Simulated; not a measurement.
# TlClEr2Pd6, a composed functional: a self-consistent calculation at fixed positions

Program: an electronic-structure code (development build), plane waves with its own PAW datasets. The cell is a stack of two films. It was generated, and needn't be a real material.

## Input

Lengths are in Å, energies in eV and positions fractional. Keys for the starting density, mixing and convergence are left out.

```yaml
crystal:
  lattice:
    - [3.968647, -0.109583, -0.081759]
    - [0.109583, -3.916158, -0.034735]
    - [-0.263219, 0.111826, 12.862839]
  atoms:
    - { symbol: Tl, position: [0.382226, 0.274852, 0.066892], spin: 0.0 }
    - { symbol: Cl, position: [0.924763, 0.769068, 0.226938], spin: 0.0 }
    - { symbol: Er, position: [0.209871, 0.600381, 0.385086], spin: 3.0 }
    - { symbol: Er, position: [0.231794, 0.598272, 0.722528], spin: 3.0 }
    - { symbol: Pd, position: [0.705614, 0.064151, 0.390781], spin: 1.0 }
    - { symbol: Pd, position: [0.723748, 0.114854, 0.715467], spin: 1.0 }
    - { symbol: Pd, position: [0.689997, 0.645991, 0.546499], spin: 1.0 }
    - { symbol: Pd, position: [0.706632, 0.630683, 0.88107], spin: 1.0 }
    - { symbol: Pd, position: [0.219772, 0.152898, 0.554007], spin: 1.0 }
    - { symbol: Pd, position: [0.208345, 0.128826, 0.896631], spin: 1.0 }
kpoints:
  mp_grid: { grid: [5, 5, 2], shift: [0.5, 0.0, 0.0] }
magnetization:
  spin_polarized: true
scf:
  occupations: { method: fermi_dirac }
hamiltonian:
  pseudopotentials: { kind: paw }
  xc:
    exchange: { pbe: { weight: 1.0, kappa: 0.583, mu: 0.2009 } }
    correlation: pbesol
basis:
  ecutwfc: 420
```

## Result

- Free energy: -78417.1206 eV per cell, -7841.7121 eV per atom (its zero depends on the PAW datasets)
- Energy extrapolated to zero smearing: -78416.9704 eV per cell
- Valence electrons: 172
- k-points at the start of the run: 26
- Spin: collinear
- Total spin moment of the cell: about 5.5 μB

Electrons near each atom are the smooth valence density's integral over a sphere (radii in Å: Tl 1.40, Cl 1.28, Er 1.40, Pd 1.40). The spheres may overlap, only waves up to 11 Å⁻¹ are summed, and the values aren't ionic charges. The spin moments are the program's own, from other spheres that don't overlap.

| Atom | Electrons | Spin moment, μB |
|---|---|---|
| Tl 1 | 11.35 | 0.00 |
| Cl 2 | 6.29 | 0.00 |
| Er 3 | 20.25 | 2.61 |
| Er 4 | 20.16 | 2.70 |
| Pd 5 | 17.45 | 0.02 |
| Pd 6 | 17.40 | 0.03 |
| Pd 7 | 17.42 | 0.03 |
| Pd 8 | 17.27 | 0.02 |
| Pd 9 | 17.41 | 0.03 |
| Pd 10 | 17.45 | 0.01 |

Long-wave Fourier components of the smooth valence density, as its integral over the cell times exp(-iG·r), in electrons:

| h k l | d, Å | Re | Im |
|---|---|---|---|
| 0 0 1 | 12.853 | -31.2 | 34.6 |
| 0 0 2 | 6.427 | 5.94 | 24.7 |
| 0 0 3 | 4.285 | 3.38 | -9.96 |
| 1 0 0 | 3.962 | -4.91 | -10.5 |
| 0 1 0 | 3.911 | -5.26 | 0.80 |
| 1 0 -1 | 3.830 | -3.03 | -0.41 |
| 0 1 -1 | 3.759 | -2.67 | -7.41 |
| 1 0 1 | 3.744 | -2.36 | -6.55 |
| 0 1 1 | 3.725 | 3.82 | -13.0 |
| 1 0 -2 | 3.435 | -6.71 | -8.74 |
| 0 1 -2 | 3.365 | 14.3 | -10.6 |
| 0 1 2 | 3.318 | -6.89 | -11.4 |
| 1 0 2 | 3.313 | -10.5 | 0.95 |
| 0 0 4 | 3.213 | -19.2 | 7.35 |

This state isn't known to be the ground state. An open f shell has many self-consistent states, and a run often ends in a higher one.
